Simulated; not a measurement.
# NaCl, a composed functional: a self-consistent calculation at fixed positions

Program: an electronic-structure code (development build), plane waves with its own PAW datasets. The cell matches entry 9006381 of the Crystallography Open Database, at 1.021 times its volume per atom.

## Input

Lengths are in Å, energies in eV and positions fractional. Keys for the starting density, mixing and convergence are left out.

```yaml
crystal:
  lattice:
    - [0.0, 2.88389852, 2.88389852]
    - [2.88389852, 0.0, 2.88389852]
    - [2.88389852, 2.88389852, 0.0]
  atoms:
    - { symbol: Na, position: [0.0, 0.0, 0.0] }
    - { symbol: Cl, position: [0.5, 0.5, 0.5] }
kpoints:
  mp_grid: { grid: [5, 5, 5], shift: [0.0, 0.0, 0.0] }
magnetization:
  spin_polarized: false
scf:
  occupations: { method: gaussian, width: 0.2353 }
  lower_state_search: "off"
hamiltonian:
  pseudopotentials: { kind: paw }
  xc:
    exchange: { pbe: { weight: 1.0, kappa: 0.496, mu: 0.1012 } }
    correlation: pbe
basis:
  ecutwfc: 420
```

## Result

- Free energy: -2525.0370 eV per cell, -1262.5185 eV per atom (its zero depends on the PAW datasets)
- Energy extrapolated to zero smearing: -2525.0370 eV per cell
- Valence electrons: 16
- k-points at the start of the run: 10
- Spin: not polarised

Electrons near each atom are the smooth valence density's integral over a sphere (radii in Å: Na 1.40, Cl 1.28). The spheres may overlap, only waves up to 11 Å⁻¹ are summed, and the values aren't ionic charges.

| Atom | Electrons |
|---|---|
| Na 1 | 8.22 |
| Cl 2 | 6.19 |

Long-wave Fourier components of the smooth valence density, as its integral over the cell times exp(-iG·r), in electrons:

| h k l | d, Å | Re | Im |
|---|---|---|---|
| 0 0 1 | 3.330 | 2.86 | 0.00 |
| 0 1 0 | 3.330 | 2.86 | 0.00 |
| 1 0 0 | 3.330 | 2.86 | 0.00 |
| 1 1 1 | 3.330 | 2.86 | 0.00 |
| 0 1 1 | 2.884 | 9.86 | 0.00 |
| 1 0 1 | 2.884 | 9.86 | 0.00 |
| 1 1 0 | 2.884 | 9.86 | 0.00 |
| 0 1 -1 | 2.039 | 6.85 | 0.00 |
| 1 0 -1 | 2.039 | 6.85 | 0.00 |
| 1 1 2 | 2.039 | 6.85 | 0.00 |
| 1 2 1 | 2.039 | 6.85 | 0.00 |
| 1 -1 0 | 2.039 | 6.85 | 0.00 |
| 2 1 1 | 2.039 | 6.85 | 0.00 |
| 0 1 2 | 1.739 | 4.01 | 0.00 |

This state isn't known to be the ground state.
